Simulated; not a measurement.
# Pb3C, PBE: a self-consistent calculation at fixed positions

Program: an electronic-structure code (development build), plane waves with its own PAW datasets. The cell is disordered. It was generated, and needn't be a real material.

## Input

Lengths are in Å, energies in eV and positions fractional. Keys for the starting density, mixing and convergence are left out.

```yaml
crystal:
  lattice:
    - [4.710387, 0.001699, -0.238675]
    - [-0.687959, 3.996276, 0.416829]
    - [1.343148, 0.232127, 5.253857]
  atoms:
    - { symbol: Pb, position: [0.422757, 0.700583, 0.495219] }
    - { symbol: Pb, position: [0.002391, 0.010769, 0.853867] }
    - { symbol: Pb, position: [0.9074, 0.321274, 0.335404] }
    - { symbol: C, position: [0.450756, 0.669559, 0.979635] }
kpoints:
  mp_grid: { grid: [4, 5, 4], shift: [0.5, 0.5, 0.5] }
magnetization:
  spin_polarized: false
scf:
  occupations: { method: fermi_dirac }
  lower_state_search: "off"
hamiltonian:
  pseudopotentials: { kind: paw }
  xc: pbe
basis:
  ecutwfc: 420
```

## Result

- Free energy: -35964.6466 eV per cell, -8991.1616 eV per atom (its zero depends on the PAW datasets)
- Energy extrapolated to zero smearing: -35964.6020 eV per cell
- Valence electrons: 46
- k-points at the start of the run: 40
- Spin: not polarised

Electrons near each atom are the smooth valence density's integral over a sphere (radii in Å: Pb 1.40, C 1.06). The spheres may overlap, only waves up to 11 Å⁻¹ are summed, and the values aren't ionic charges.

| Atom | Electrons |
|---|---|
| Pb 1 | 12.08 |
| Pb 2 | 12.00 |
| Pb 3 | 12.07 |
| C 4 | 3.18 |

Long-wave Fourier components of the smooth valence density, as its integral over the cell times exp(-iG·r), in electrons:

| h k l | d, Å | Re | Im |
|---|---|---|---|
| 0 0 1 | 5.269 | -6.61 | -0.63 |
| 1 0 0 | 4.532 | 6.70 | -0.29 |
| 0 1 0 | 3.976 | 1.02 | 2.40 |
| 1 0 1 | 3.883 | 11.7 | 1.36 |
| 0 1 1 | 3.409 | 2.19 | 7.45 |
| 1 -1 0 | 3.334 | 0.23 | 15.3 |
| 1 0 -1 | 3.114 | 2.21 | 0.11 |
| 0 1 -1 | 2.982 | 12.7 | -10.6 |
| 1 -1 1 | 2.877 | 11.9 | 4.41 |
| 1 -1 -1 | 2.761 | 5.99 | -16.8 |
| 1 1 0 | 2.733 | 13.9 | -13.3 |
| 1 1 1 | 2.689 | -4.88 | 10.8 |
| 0 0 2 | 2.635 | 3.54 | 12.7 |
| 1 0 2 | 2.532 | -13.7 | 4.64 |

This state isn't known to be the ground state.
